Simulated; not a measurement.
# AgCdMg2Ga2, r2SCAN: a self-consistent calculation at fixed positions

Program: an electronic-structure code (development build), plane waves with its own PAW datasets. The cell is a crystal's, with a point defect. It was generated, and needn't be a real material.

## Input

Lengths are in Å, energies in eV and positions fractional. Keys for the starting density, mixing and convergence are left out.

```yaml
crystal:
  lattice:
    - [-3.142028, -0.010401, 3.149726]
    - [3.115469, 0.024211, 3.123167]
    - [0.034612, 6.273362, 0.01381]
  atoms:
    - { symbol: Ag, position: [0.014553, 0.476026, 0.265645] }
    - { symbol: Cd, position: [0.536022, 0.05504, 0.764258] }
    - { symbol: Mg, position: [0.974099, 0.014964, 0.954858] }
    - { symbol: Mg, position: [0.476317, 0.469779, 0.488205] }
    - { symbol: Ga, position: [0.011109, 0.991197, 0.487757] }
    - { symbol: Ga, position: [0.491259, 0.486359, 0.000118] }
kpoints:
  mp_grid: { grid: [4, 4, 3], shift: [0.0, 0.0, 0.0] }
magnetization:
  spin_polarized: false
scf:
  occupations: { method: fermi_dirac }
  lower_state_search: "off"
hamiltonian:
  pseudopotentials: { kind: paw }
  xc: r2scan
basis:
  ecutwfc: 500
```

## Result

- Free energy: -27304.2983 eV per cell, -4550.7164 eV per atom (its zero depends on the PAW datasets)
- Energy extrapolated to zero smearing: -27304.2513 eV per cell
- Valence electrons: 85
- k-points at the start of the run: 26
- Spin: not polarised

Electrons near each atom are the smooth valence density's integral over a sphere (radii in Å: Ag 1.40, Cd 1.40, Mg 1.40, Ga 1.40). The spheres may overlap, only waves up to 11 Å⁻¹ are summed, and the values aren't ionic charges.

| Atom | Electrons |
|---|---|
| Ag 1 | 18.26 |
| Cd 2 | 19.14 |
| Mg 3 | 9.09 |
| Mg 4 | 9.06 |
| Ga 5 | 12.01 |
| Ga 6 | 12.04 |

Long-wave Fourier components of the smooth valence density, as its integral over the cell times exp(-iG·r), in electrons:

| h k l | d, Å | Re | Im |
|---|---|---|---|
| 0 0 1 | 6.273 | -0.38 | 1.81 |
| 1 0 0 | 4.449 | -0.52 | 1.04 |
| 0 1 0 | 4.411 | 0.17 | -10.6 |
| 1 0 -1 | 3.637 | -2.71 | 29.7 |
| 0 1 1 | 3.627 | 0.66 | 29.1 |
| 1 0 1 | 3.621 | -13.1 | -23.8 |
| 0 1 -1 | 3.590 | -5.52 | -30.7 |
| 0 0 2 | 3.136 | 5.24 | 11.4 |
| 1 1 0 | 3.136 | 7.78 | 10.8 |
| 1 -1 0 | 3.128 | 6.22 | 1.59 |
| 1 -1 -1 | 2.812 | -4.21 | 2.80 |
| 1 1 1 | 2.810 | -7.37 | 2.16 |
| 1 1 -1 | 2.800 | 7.90 | -1.73 |
| 1 -1 1 | 2.787 | 3.42 | 1.94 |

This state isn't known to be the ground state.
